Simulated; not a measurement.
# B2Na2P4K4, a composed functional: a self-consistent calculation at fixed positions

Program: an electronic-structure code (development build), plane waves with its own PAW datasets. The cell is strained, with displaced atoms. It was generated, and needn't be a real material.

## Input

Lengths are in Å, energies in eV and positions fractional. Keys for the starting density, mixing and convergence are left out.

```yaml
crystal:
  lattice:
    - [-0.040229, 5.080345, -0.036087]
    - [6.289126, -2.590674, -0.000167]
    - [-0.053695, 2.615492, -10.40929]
  atoms:
    - { symbol: B, position: [0.504097, 0.999611, 0.998117] }
    - { symbol: Na, position: [0.298915, 0.458266, 0.86357] }
    - { symbol: Na, position: [0.707772, 0.540096, 0.130674] }
    - { symbol: P, position: [0.450944, 0.301688, 0.376285] }
    - { symbol: P, position: [0.529291, 0.689985, 0.628966] }
    - { symbol: K, position: [0.02705, 0.847721, 0.814226] }
    - { symbol: K, position: [0.975552, 0.157501, 0.179038] }
    - { symbol: B, position: [0.486987, 0.49426, 0.500739] }
    - { symbol: P, position: [0.341557, 0.757827, 0.097151] }
    - { symbol: P, position: [0.658745, 0.241364, 0.9121] }
    - { symbol: K, position: [0.181136, 0.766065, 0.407506] }
    - { symbol: K, position: [0.844125, 0.243205, 0.589272] }
kpoints:
  mp_grid: { grid: [4, 3, 2], shift: [0.5, 0.0, 0.5] }
magnetization:
  spin_polarized: false
scf:
  occupations: { method: fermi_dirac, width: 0.044 }
  lower_state_search: "off"
hamiltonian:
  pseudopotentials: { kind: paw }
  xc:
    exchange: { pbe: { weight: 1.0, kappa: 1.255, mu: 0.2189 } }
    correlation: pbe
basis:
  ecutwfc: 420
```

## Result

- Free energy: -12489.7228 eV per cell, -1040.8102 eV per atom (its zero depends on the PAW datasets)
- Energy extrapolated to zero smearing: -12489.7228 eV per cell
- Valence electrons: 80
- k-points at the start of the run: 12
- Spin: not polarised

Electrons near each atom are the smooth valence density's integral over a sphere (radii in Å: B 1.15, Na 1.40, P 1.39, K 1.40). The spheres may overlap, only waves up to 11 Å⁻¹ are summed, and the values aren't ionic charges.

| Atom | Electrons |
|---|---|
| B 1 | 2.99 |
| Na 2 | 8.28 |
| Na 3 | 8.28 |
| P 4 | 4.72 |
| P 5 | 4.67 |
| K 6 | 7.82 |
| K 7 | 7.82 |
| B 8 | 3.03 |
| P 9 | 4.65 |
| P 10 | 4.74 |
| K 11 | 7.84 |
| K 12 | 7.84 |

Long-wave Fourier components of the smooth valence density, as its integral over the cell times exp(-iG·r), in electrons:

| h k l | d, Å | Re | Im |
|---|---|---|---|
| 0 0 1 | 10.390 | 5.56 | 0.13 |
| 0 1 0 | 6.268 | -8.68 | -0.39 |
| 0 1 -1 | 5.368 | 0.22 | 0.25 |
| 0 1 1 | 5.367 | -1.90 | -0.39 |
| 0 0 2 | 5.195 | 2.44 | -0.51 |
| 1 -1 1 | 4.629 | 0.09 | 0.13 |
| 1 -1 0 | 4.602 | 0.21 | 0.73 |
| 1 0 1 | 4.580 | 0.73 | 1.43 |
| 1 0 0 | 4.554 | 0.74 | -1.07 |
| 0 1 -2 | 4.000 | 1.56 | -1.49 |
| 0 1 2 | 4.000 | -6.68 | -0.36 |
| 1 -1 2 | 3.933 | -0.91 | 0.12 |
| 1 0 2 | 3.903 | 12.3 | -0.48 |
| 1 -1 -1 | 3.884 | 10.4 | -1.35 |

This state isn't known to be the ground state.
